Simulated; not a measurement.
# K4B2As4, r2SCAN: a self-consistent calculation at fixed positions

Program: an electronic-structure code (development build), plane waves with its own PAW datasets. The cell is a known structure type with other elements put in, then strained and with its atoms displaced. It was generated, and needn't be a real material.

## Input

Lengths are in Å, energies in eV and positions fractional. Keys for the starting density, mixing and convergence are left out.

```yaml
crystal:
  lattice:
    - [0.188194, 0.139947, 6.137607]
    - [6.603998, -3.147091, 3.184711]
    - [6.386782, 3.092202, -2.80269]
  atoms:
    - { symbol: K, position: [0.341872, 0.054549, 0.65617] }
    - { symbol: K, position: [0.703983, 0.939316, 0.384957] }
    - { symbol: K, position: [0.136474, 0.704563, 0.0096] }
    - { symbol: K, position: [0.8102, 0.30373, 0.996414] }
    - { symbol: B, position: [0.22621, 0.504408, 0.456197] }
    - { symbol: B, position: [0.694373, 0.50325, 0.4812] }
    - { symbol: As, position: [0.255689, 0.802917, 0.385109] }
    - { symbol: As, position: [0.674486, 0.205772, 0.574734] }
    - { symbol: As, position: [0.24437, 0.44741, 0.824927] }
    - { symbol: As, position: [0.779139, 0.599426, 0.210073] }
kpoints:
  mp_grid: { grid: [4, 3, 3], shift: [0.5, 0.0, 0.5] }
magnetization:
  spin_polarized: false
scf:
  occupations: { method: fermi_dirac }
  lower_state_search: "off"
hamiltonian:
  pseudopotentials: { kind: paw }
  xc: r2scan
basis:
  ecutwfc: 500
```

## Result

- Free energy: -25939.9099 eV per cell, -2593.9910 eV per atom (its zero depends on the PAW datasets)
- Energy extrapolated to zero smearing: -25939.8083 eV per cell
- Valence electrons: 102
- k-points at the start of the run: 18
- Spin: not polarised

Electrons near each atom are the smooth valence density's integral over a sphere (radii in Å: K 1.40, B 1.15, As 1.40). The spheres may overlap, only waves up to 11 Å⁻¹ are summed, and the values aren't ionic charges.

| Atom | Electrons |
|---|---|
| K 1 | 7.89 |
| K 2 | 7.91 |
| K 3 | 7.94 |
| K 4 | 7.93 |
| B 5 | 2.34 |
| B 6 | 2.32 |
| As 7 | 13.99 |
| As 8 | 14.11 |
| As 9 | 13.88 |
| As 10 | 14.05 |

Long-wave Fourier components of the smooth valence density, as its integral over the cell times exp(-iG·r), in electrons:

| h k l | d, Å | Re | Im |
|---|---|---|---|
| 0 1 1 | 6.486 | 6.47 | 1.55 |
| 0 1 0 | 5.745 | -11.0 | 3.68 |
| 0 0 1 | 5.696 | -12.0 | -3.70 |
| 1 1 0 | 5.672 | 7.33 | 10.4 |
| 1 0 -1 | 5.413 | -1.05 | 2.57 |
| 1 0 0 | 4.523 | -2.52 | 0.43 |
| 1 1 -1 | 4.316 | 10.9 | -0.97 |
| 1 1 1 | 3.776 | -23.4 | -1.95 |
| 1 2 0 | 3.679 | 13.8 | -4.53 |
| 1 -1 -1 | 3.647 | 21.5 | 4.31 |
| 1 2 1 | 3.637 | 9.23 | -13.1 |
| 0 2 1 | 3.597 | -1.74 | 6.75 |
| 0 1 2 | 3.560 | -7.33 | -11.3 |
| 1 0 -2 | 3.514 | -21.7 | 1.07 |

This state isn't known to be the ground state.
